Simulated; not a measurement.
# CrF2, r2SCANh: a self-consistent calculation at fixed positions

Program: an electronic-structure code (development build), plane waves with its own PAW datasets. The cell is a known structure type with other elements put in, at an estimated volume. It was generated, and needn't be a real material.

## Input

Lengths are in Å, energies in eV and positions fractional. Keys for the starting density, mixing and convergence are left out.

```yaml
crystal:
  lattice:
    - [4.660097, 0.0, 0.0]
    - [-0.891432, 2.74111, 0.0]
    - [0.0, -1.515504, 2.451855]
  atoms:
    - { symbol: Cr, position: [0.0, 0.0, 0.0], spin: 3.0 }
    - { symbol: F, position: [0.75, 0.5, 0.25] }
    - { symbol: F, position: [0.25, 0.5, 0.75] }
kpoints:
  mp_grid: { grid: [3, 5, 4], shift: [0, 0, 0] }
magnetization:
  spin_polarized: true
scf:
  occupations: { method: fermi_dirac, width: 0.0198 }
hamiltonian:
  pseudopotentials: { kind: paw }
  xc: r2scanh
basis:
  ecutwfc: 500
```

## Result

The hybrid ran on the mesh above. Its free energy and density were then corrected to a 4×8×7 mesh, by adding the change that an r2SCAN run showed between the two meshes.

- Free energy: -5002.3507 eV per cell, -1667.4502 eV per atom (its zero depends on the PAW datasets)
- Valence electrons: 28
- k-points at the start of the run: 31
- Spin: collinear
- Total spin moment of the cell: about 4.0 μB

Electrons near each atom are the smooth valence density's integral over a sphere (radii in Å: Cr 1.40, F 0.96). The spheres may overlap, only waves up to 11 Å⁻¹ are summed, and the values aren't ionic charges. The spin moments are the program's own, from other spheres that don't overlap.

| Atom | Electrons | Spin moment, μB |
|---|---|---|
| Cr 1 | 13.98 | 3.14 |
| F 2 | 6.84 | 0.09 |
| F 3 | 6.84 | 0.09 |

Long-wave Fourier components of the smooth valence density, as its integral over the cell times exp(-iG·r), in electrons:

| h k l | d, Å | Re | Im |
|---|---|---|---|
| 1 0 0 | 4.353 | 11.2 | 0.00 |
| 0 1 -1 | 2.452 | 8.16 | 0.00 |
| 0 0 1 | 2.452 | 8.16 | 0.00 |
| 1 -1 0 | 2.452 | 8.26 | 0.00 |
| 1 0 -1 | 2.332 | -1.45 | 0.00 |
| 0 1 0 | 2.332 | -1.46 | 0.00 |
| 1 -1 1 | 2.332 | -1.45 | 0.00 |
| 2 0 0 | 2.176 | -1.28 | 0.00 |
| 1 0 1 | 1.983 | 14.7 | 0.00 |
| 1 1 -1 | 1.983 | 14.7 | 0.00 |
| 2 -1 0 | 1.983 | 14.9 | 0.00 |
| 1 1 0 | 1.804 | 5.91 | 0.00 |
| 2 0 -1 | 1.804 | 6.04 | 0.00 |
| 2 -1 1 | 1.804 | 6.04 | 0.00 |

This state isn't known to be the ground state. A hybrid can settle in a wrong state on a partly filled d or f shell, so these values are doubtful.
